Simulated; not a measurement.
# TlAlCl4, PBE: a self-consistent calculation at fixed positions

Program: an electronic-structure code (development build), plane waves with its own PAW datasets. The cell is a known structure type with other elements put in, then strained and with its atoms displaced. It was generated, and needn't be a real material.

## Input

Lengths are in Å, energies in eV and positions fractional. Keys for the starting density, mixing and convergence are left out.

```yaml
crystal:
  lattice:
    - [4.435272, 0.002406, 0.000516]
    - [0.002406, 4.357466, -0.052459]
    - [0.000911, -0.092565, 7.775616]
  atoms:
    - { symbol: Tl, position: [0.009164, 0.995489, 0.0015] }
    - { symbol: Al, position: [0.517034, 0.504829, 0.495217] }
    - { symbol: Cl, position: [0.504142, 0.983663, 0.496119] }
    - { symbol: Cl, position: [0.008741, 0.487306, 0.491931] }
    - { symbol: Cl, position: [0.489493, 0.500494, 0.207114] }
    - { symbol: Cl, position: [0.50155, 0.492184, 0.78149] }
kpoints:
  mp_grid: { grid: [4, 4, 3], shift: [0.0, 0.0, 0.0] }
magnetization:
  spin_polarized: false
scf:
  occupations: { method: cold, width: 0.0233 }
  lower_state_search: "off"
hamiltonian:
  pseudopotentials: { kind: paw }
  xc: pbe
basis:
  ecutwfc: 420
```

## Result

- Free energy: -16306.3019 eV per cell, -2717.7170 eV per atom (its zero depends on the PAW datasets)
- Energy extrapolated to zero smearing: -16306.3019 eV per cell
- Valence electrons: 44
- k-points at the start of the run: 26
- Spin: not polarised

Electrons near each atom are the smooth valence density's integral over a sphere (radii in Å: Tl 1.40, Al 1.40, Cl 1.28). The spheres may overlap, only waves up to 11 Å⁻¹ are summed, and the values aren't ionic charges.

| Atom | Electrons |
|---|---|
| Tl 1 | 11.07 |
| Al 2 | 3.01 |
| Cl 3 | 6.45 |
| Cl 4 | 6.41 |
| Cl 5 | 6.27 |
| Cl 6 | 6.27 |

Long-wave Fourier components of the smooth valence density, as its integral over the cell times exp(-iG·r), in electrons:

| h k l | d, Å | Re | Im |
|---|---|---|---|
| 0 0 1 | 7.774 | -0.49 | -0.54 |
| 1 0 0 | 4.435 | -2.22 | -0.82 |
| 0 1 0 | 4.356 | -2.17 | 0.21 |
| 0 0 2 | 3.887 | 10.4 | -0.01 |
| 1 0 1 | 3.853 | 6.91 | -0.80 |
| 1 0 -1 | 3.852 | 7.62 | -0.27 |
| 0 1 -1 | 3.840 | 7.03 | 0.03 |
| 0 1 1 | 3.762 | 7.37 | 0.02 |
| 1 1 0 | 3.110 | 7.58 | -0.33 |
| 1 -1 0 | 3.106 | 7.60 | 0.38 |
| 0 1 -2 | 2.936 | 12.5 | 0.35 |
| 1 0 2 | 2.924 | 12.4 | 0.21 |
| 1 0 -2 | 2.923 | 12.6 | -0.73 |
| 1 1 -1 | 2.904 | 14.5 | 0.08 |

This state isn't known to be the ground state.
